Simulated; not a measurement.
# IrRb2F6, a composed functional: a self-consistent calculation at fixed positions

Program: an electronic-structure code (development build), plane waves with its own PAW datasets. The cell matches entry 2216659 of the Crystallography Open Database, at 0.982 times its volume per atom.

## Input

Lengths are in Å, energies in eV and positions fractional. Keys for the starting density, mixing and convergence are left out.

```yaml
crystal:
  lattice:
    - [2.967502, 5.139865, 0.0]
    - [-2.967502, 5.139865, 0.0]
    - [0.0, 0.0, 4.764363]
  atoms:
    - { symbol: Ir, position: [0.0, 0.0, 0.5] }
    - { symbol: Rb, position: [0.6667, 0.6666, 0.20338] }
    - { symbol: Rb, position: [0.3333, 0.3334, 0.79662] }
    - { symbol: F, position: [0.15652, 0.15648, 0.2798] }
    - { symbol: F, position: [0.687, 0.15652, 0.2798] }
    - { symbol: F, position: [0.15648, 0.687, 0.2798] }
    - { symbol: F, position: [0.313, 0.84352, 0.7202] }
    - { symbol: F, position: [0.84352, 0.84348, 0.7202] }
    - { symbol: F, position: [0.84348, 0.313, 0.7202] }
kpoints:
  mp_grid: { grid: [2, 2, 3], shift: [0, 0, 0] }
magnetization:
  spin_polarized: false
scf:
  occupations: { method: fermi_dirac, width: 0.1326 }
hamiltonian:
  pseudopotentials: { kind: paw }
  xc:
    exchange: pbe
    correlation: pbe
    exx: { coeff: 0.15, omega: 0.196 }
basis:
  ecutwfc: 420
```

## Result

The hybrid ran on the mesh above. Its free energy and density were then corrected to a 4×4×4 mesh, by adding the change that a PBE run showed between the two meshes.

- Free energy: -23326.1829 eV per cell, -2591.7981 eV per atom (its zero depends on the PAW datasets)
- Valence electrons: 77
- k-points at the start of the run: 6
- Spin: not polarised

Electrons near each atom are the smooth valence density's integral over a sphere (radii in Å: Ir 1.40, Rb 1.40, F 0.96). The spheres may overlap, only waves up to 11 Å⁻¹ are summed, and the values aren't ionic charges.

| Atom | Electrons |
|---|---|
| Ir 1 | 16.74 |
| Rb 2 | 7.46 |
| Rb 3 | 7.46 |
| F 4 | 6.75 |
| F 5 | 6.75 |
| F 6 | 6.75 |
| F 7 | 6.75 |
| F 8 | 6.75 |
| F 9 | 6.75 |

Long-wave Fourier components of the smooth valence density, as its integral over the cell times exp(-iG·r), in electrons:

| h k l | d, Å | Re | Im |
|---|---|---|---|
| 1 0 0 | 5.140 | 16.4 | 0.00 |
| 1 1 0 | 5.140 | 16.4 | 0.00 |
| 0 1 0 | 5.140 | 16.4 | 0.00 |
| 0 0 1 | 4.764 | -16.7 | 0.00 |
| 1 0 1 | 3.494 | -14.3 | 0.00 |
| 1 0 -1 | 3.494 | -13.6 | 0.00 |
| 1 1 1 | 3.494 | -13.6 | 0.00 |
| 1 1 -1 | 3.494 | -14.3 | 0.00 |
| 0 1 1 | 3.494 | -14.3 | 0.00 |
| 0 1 -1 | 3.494 | -13.6 | 0.00 |
| 2 1 0 | 2.967 | 7.31 | 0.01 |
| 1 2 0 | 2.967 | 7.31 | -0.01 |
| 1 -1 0 | 2.967 | 7.31 | -0.01 |
| 2 0 0 | 2.570 | -9.75 | 0.00 |

This state isn't known to be the ground state.
